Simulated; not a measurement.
# Bi4Cl8Cu3Se4, r2SCAN: a self-consistent calculation at fixed positions

Program: an electronic-structure code (development build), plane waves with its own PAW datasets. The cell is a crystal's, with a point defect. It was generated, and needn't be a real material.

## Input

Lengths are in Å, energies in eV and positions fractional. Keys for the starting density, mixing and convergence are left out.

```yaml
crystal:
  lattice:
    - [8.389983, 0.179364, -0.153254]
    - [1.953042, -6.658825, -0.039848]
    - [4.360969, 0.087619, -8.828048]
  atoms:
    - { symbol: Bi, position: [0.293572, 0.393698, 0.737715] }
    - { symbol: Bi, position: [0.794757, 0.417853, 0.736734] }
    - { symbol: Bi, position: [0.225937, 0.579786, 0.269308] }
    - { symbol: Bi, position: [0.726704, 0.600513, 0.241103] }
    - { symbol: Cl, position: [0.432397, 0.330796, 0.439957] }
    - { symbol: Cl, position: [0.955462, 0.309836, 0.451554] }
    - { symbol: Cl, position: [0.356976, 0.747358, 0.943913] }
    - { symbol: Cl, position: [0.872844, 0.709848, 0.927783] }
    - { symbol: Cl, position: [0.045575, 0.694757, 0.552619] }
    - { symbol: Cl, position: [0.54949, 0.682506, 0.568309] }
    - { symbol: Cl, position: [0.142584, 0.283054, 0.053847] }
    - { symbol: Cl, position: [0.646644, 0.31283, 0.053131] }
    - { symbol: Cu, position: [0.261933, 0.977749, 0.495056] }
    - { symbol: Cu, position: [0.730618, 0.992916, 0.503243] }
    - { symbol: Cu, position: [0.961709, 0.983039, 0.013486] }
    - { symbol: Se, position: [0.088857, 0.124994, 0.743158] }
    - { symbol: Se, position: [0.608416, 0.112509, 0.761676] }
    - { symbol: Se, position: [0.383776, 0.858154, 0.265911] }
    - { symbol: Se, position: [0.903025, 0.842899, 0.252227] }
kpoints:
  mp_grid: { grid: [3, 3, 2], shift: [0.0, 0.0, 0.5] }
magnetization:
  spin_polarized: false
scf:
  occupations: { method: fermi_dirac }
  lower_state_search: "off"
hamiltonian:
  pseudopotentials: { kind: paw }
  xc: r2scan
basis:
  ecutwfc: 500
```

## Result

- Free energy: -100130.6845 eV per cell, -5270.0360 eV per atom (its zero depends on the PAW datasets)
- Energy extrapolated to zero smearing: -100130.5687 eV per cell
- Valence electrons: 237
- k-points at the start of the run: 9
- Spin: not polarised

Electrons near each atom are the smooth valence density's integral over a sphere (radii in Å: Bi 1.40, Cl 1.28, Cu 1.40, Se 1.40). The spheres may overlap, only waves up to 11 Å⁻¹ are summed, and the values aren't ionic charges.

| Atom | Electrons |
|---|---|
| Bi 1 | 12.52 |
| Bi 2 | 12.56 |
| Bi 3 | 12.59 |
| Bi 4 | 12.58 |
| Cl 5 | 6.22 |
| Cl 6 | 6.22 |
| Cl 7 | 6.14 |
| Cl 8 | 6.18 |
| Cl 9 | 6.23 |
| Cl 10 | 6.18 |
| Cl 11 | 6.16 |
| Cl 12 | 6.18 |
| Cu 13 | 18.48 |
| Cu 14 | 18.22 |
| Cu 15 | 18.22 |
| Se 16 | 15.08 |
| Se 17 | 14.89 |
| Se 18 | 15.18 |
| Se 19 | 15.21 |

Long-wave Fourier components of the smooth valence density, as its integral over the cell times exp(-iG·r), in electrons:

| h k l | d, Å | Re | Im |
|---|---|---|---|
| 0 0 1 | 8.747 | -22.5 | -0.38 |
| 1 0 1 | 7.450 | 15.5 | 7.29 |
| 1 0 0 | 7.251 | 17.0 | 3.17 |
| 0 1 0 | 6.699 | 34.5 | 9.04 |
| 1 1 1 | 5.711 | 18.2 | 3.08 |
| 1 1 0 | 5.615 | 12.5 | 3.98 |
| 0 1 1 | 5.323 | 40.1 | 1.09 |
| 0 1 -1 | 5.314 | -63.2 | -5.31 |
| 1 0 2 | 4.814 | 18.6 | -3.34 |
| 1 0 -1 | 4.654 | 22.2 | 8.88 |
| 1 -1 1 | 4.475 | 16.5 | -3.24 |
| 1 -1 0 | 4.433 | 13.1 | 1.31 |
| 0 0 2 | 4.373 | -13.7 | -0.32 |
| 1 1 2 | 4.236 | 12.7 | 1.27 |

This state isn't known to be the ground state.
